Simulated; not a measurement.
# MnBi2Te4, LDA: a self-consistent calculation at fixed positions

Program: an electronic-structure code (development build), plane waves with its own PAW datasets. The cell matches entry 7210230 of the Crystallography Open Database, at 1.015 times its volume per atom.

## Input

Lengths are in Å, energies in eV and positions fractional. Keys for the starting density, mixing and convergence are left out.

```yaml
crystal:
  lattice:
    - [2.177497, 3.771532, 0.0]
    - [-2.177497, 3.771532, 0.0]
    - [0.0, -2.514354, 13.703777]
  atoms:
    - { symbol: Mn, position: [0.0, 0.0, 0.0] }
    - { symbol: Bi, position: [0.4249, 0.4249, 0.2747] }
    - { symbol: Bi, position: [0.5751, 0.5751, 0.7253] }
    - { symbol: Te, position: [0.1333, 0.1333, 0.3999] }
    - { symbol: Te, position: [0.8667, 0.8667, 0.6001] }
    - { symbol: Te, position: [0.2944, 0.2944, 0.8832] }
    - { symbol: Te, position: [0.7056, 0.7056, 0.1168] }
kpoints:
  mp_grid: { grid: [5, 5, 2], shift: [0.5, 0.5, 0.5] }
magnetization:
  spin_polarized: false
scf:
  occupations: { method: cold, width: 0.019 }
  lower_state_search: "off"
hamiltonian:
  pseudopotentials: { kind: paw }
  xc: lda
basis:
  ecutwfc: 420
```

## Result

- Free energy: -55319.6720 eV per cell, -7902.8103 eV per atom (its zero depends on the PAW datasets)
- Energy extrapolated to zero smearing: -55319.6720 eV per cell
- Valence electrons: 109
- k-points at the start of the run: 15
- Spin: not polarised

Electrons near each atom are the smooth valence density's integral over a sphere (radii in Å: Mn 1.40, Bi 1.40, Te 1.40). The spheres may overlap, only waves up to 11 Å⁻¹ are summed, and the values aren't ionic charges.

| Atom | Electrons |
|---|---|
| Mn 1 | 13.97 |
| Bi 2 | 12.71 |
| Bi 3 | 12.71 |
| Te 4 | 14.05 |
| Te 5 | 14.05 |
| Te 6 | 14.03 |
| Te 7 | 14.03 |

Long-wave Fourier components of the smooth valence density, as its integral over the cell times exp(-iG·r), in electrons:

| h k l | d, Å | Re | Im |
|---|---|---|---|
| 0 0 1 | 13.704 | 8.21 | 0.00 |
| 0 0 2 | 6.852 | 0.92 | 0.00 |
| 0 0 3 | 4.568 | 15.5 | 0.00 |
| 1 0 0 | 3.756 | 3.30 | 0.00 |
| 0 1 0 | 3.756 | 3.30 | 0.00 |
| 1 1 -1 | 3.756 | 3.30 | 0.00 |
| 1 0 -1 | 3.710 | 1.80 | 0.00 |
| 0 1 -1 | 3.710 | 1.80 | 0.00 |
| 1 1 0 | 3.710 | 1.80 | 0.00 |
| 1 0 1 | 3.541 | -5.89 | 0.00 |
| 0 1 1 | 3.541 | -5.89 | 0.00 |
| 1 1 -2 | 3.541 | -5.88 | 0.00 |
| 1 0 -2 | 3.428 | -7.20 | 0.00 |
| 0 1 -2 | 3.428 | -7.20 | 0.00 |

This state isn't known to be the ground state.
